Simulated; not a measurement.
# Ga4Ge4Li4, PBEsol: a self-consistent calculation at fixed positions

Program: an electronic-structure code (development build), plane waves with its own PAW datasets. The cell is a slab in vacuum. It was generated, and needn't be a real material.

## Input

Lengths are in Å, energies in eV and positions fractional. Keys for the starting density, mixing and convergence are left out.

```yaml
crystal:
  lattice:
    - [4.102199, 0.0, 0.0]
    - [0.03164, 6.598596, 0.0]
    - [0.0, 0.0, 15.880496]
  atoms:
    - { symbol: Ga, position: [0.414346, 0.067408, 0.119989] }
    - { symbol: Ga, position: [0.952344, 0.096255, 0.341051] }
    - { symbol: Ga, position: [0.939282, 0.628943, 0.205805] }
    - { symbol: Ga, position: [0.456237, 0.569999, 0.393343] }
    - { symbol: Ge, position: [0.386193, 0.523449, 0.118322] }
    - { symbol: Ge, position: [0.900408, 0.458666, 0.324846] }
    - { symbol: Ge, position: [0.902116, 0.951803, 0.186344] }
    - { symbol: Ge, position: [0.436303, 0.962576, 0.393424] }
    - { symbol: Li, position: [0.929547, 0.230439, 0.045696] }
    - { symbol: Li, position: [0.435451, 0.259966, 0.267947] }
    - { symbol: Li, position: [0.876366, 0.774653, 0.032499] }
    - { symbol: Li, position: [0.461522, 0.77506, 0.265719] }
kpoints:
  mp_grid: { grid: [5, 3, 1], shift: [0.0, 0.0, 0.0] }
magnetization:
  spin_polarized: false
scf:
  occupations: { method: methfessel_paxton, width: 0.0419 }
  lower_state_search: "off"
hamiltonian:
  pseudopotentials: { kind: paw }
  xc: pbesol
basis:
  ecutwfc: 420
```

## Result

- Free energy: -32796.4063 eV per cell, -2733.0339 eV per atom (its zero depends on the PAW datasets)
- Energy extrapolated to zero smearing: -32796.4057 eV per cell
- Valence electrons: 120
- k-points at the start of the run: 8
- Spin: not polarised

Electrons near each atom are the smooth valence density's integral over a sphere (radii in Å: Ga 1.40, Ge 1.40, Li 1.40). The spheres may overlap, only waves up to 11 Å⁻¹ are summed, and the values aren't ionic charges.

| Atom | Electrons |
|---|---|
| Ga 1 | 12.11 |
| Ga 2 | 12.31 |
| Ga 3 | 12.68 |
| Ga 4 | 12.10 |
| Ge 5 | 12.83 |
| Ge 6 | 13.37 |
| Ge 7 | 13.33 |
| Ge 8 | 13.02 |
| Li 9 | 2.54 |
| Li 10 | 2.94 |
| Li 11 | 2.46 |
| Li 12 | 3.22 |

Long-wave Fourier components of the smooth valence density, as its integral over the cell times exp(-iG·r), in electrons:

| h k l | d, Å | Re | Im |
|---|---|---|---|
| 0 0 1 | 15.880 | -0.71 | -89.9 |
| 0 0 2 | 7.940 | -25.2 | 3.66 |
| 0 1 0 | 6.599 | 2.34 | 7.34 |
| 0 1 1 | 6.093 | 6.41 | -0.34 |
| 0 1 -1 | 6.093 | -5.18 | 1.44 |
| 0 0 3 | 5.293 | 3.79 | -26.1 |
| 0 1 2 | 5.075 | 6.69 | -5.42 |
| 0 1 -2 | 5.075 | -2.63 | -0.97 |
| 0 1 3 | 4.129 | -7.82 | -16.6 |
| 0 1 -3 | 4.129 | -2.37 | -8.35 |
| 1 0 0 | 4.102 | -0.76 | 0.99 |
| 1 0 1 | 3.972 | 7.60 | -8.90 |
| 1 0 -1 | 3.972 | -0.90 | 4.09 |
| 0 0 4 | 3.970 | -40.2 | 2.81 |

This state isn't known to be the ground state.
